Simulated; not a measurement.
# CdBa2, PBE: a self-consistent calculation at fixed positions

Program: an electronic-structure code (development build), plane waves with its own PAW datasets. The cell matches entry 1542138 of the Crystallography Open Database, at 0.972 times its volume per atom.

## Input

Lengths are in Å, energies in eV and positions fractional. Keys for the starting density, mixing and convergence are left out.

```yaml
crystal:
  lattice:
    - [0.0, 4.231096, 0.0]
    - [4.231096, 0.0, 0.0]
    - [2.115548, 2.115548, -7.527232]
  atoms:
    - { symbol: Cd, position: [0.0, 0.0, 0.0] }
    - { symbol: Ba, position: [0.37, 0.37, 0.26] }
    - { symbol: Ba, position: [0.63, 0.63, 0.74] }
kpoints:
  mp_grid: { grid: [5, 5, 3], shift: [0.5, 0.5, 0.0] }
magnetization:
  spin_polarized: false
scf:
  occupations: { method: fermi_dirac }
  lower_state_search: "off"
hamiltonian:
  pseudopotentials: { kind: paw }
  xc: pbe
basis:
  ecutwfc: 420
```

## Result

- Free energy: -20154.2831 eV per cell, -6718.0944 eV per atom (its zero depends on the PAW datasets)
- Energy extrapolated to zero smearing: -20154.2275 eV per cell
- Valence electrons: 40
- k-points at the start of the run: 24
- Spin: not polarised

Electrons near each atom are the smooth valence density's integral over a sphere (radii in Å: Cd 1.40, Ba 1.40). The spheres may overlap, only waves up to 11 Å⁻¹ are summed, and the values aren't ionic charges.

| Atom | Electrons |
|---|---|
| Cd 1 | 18.74 |
| Ba 2 | 7.36 |
| Ba 3 | 7.36 |

Long-wave Fourier components of the smooth valence density, as its integral over the cell times exp(-iG·r), in electrons:

| h k l | d, Å | Re | Im |
|---|---|---|---|
| 0 0 1 | 7.527 | 17.7 | 0.00 |
| 0 1 0 | 4.073 | 8.76 | 0.00 |
| 0 1 1 | 4.073 | 8.76 | 0.00 |
| 1 0 0 | 4.073 | 8.76 | 0.00 |
| 1 0 1 | 4.073 | 8.76 | 0.00 |
| 0 0 2 | 3.764 | 5.86 | 0.00 |
| 0 1 2 | 3.235 | 20.0 | 0.00 |
| 0 1 -1 | 3.235 | 20.0 | 0.00 |
| 1 0 2 | 3.235 | 20.0 | 0.00 |
| 1 0 -1 | 3.235 | 20.0 | 0.00 |
| 1 1 1 | 2.992 | 20.2 | 0.00 |
| 1 -1 0 | 2.992 | 20.2 | 0.00 |
| 1 1 0 | 2.780 | 12.2 | 0.00 |
| 1 1 2 | 2.780 | 12.2 | 0.00 |

This state isn't known to be the ground state.
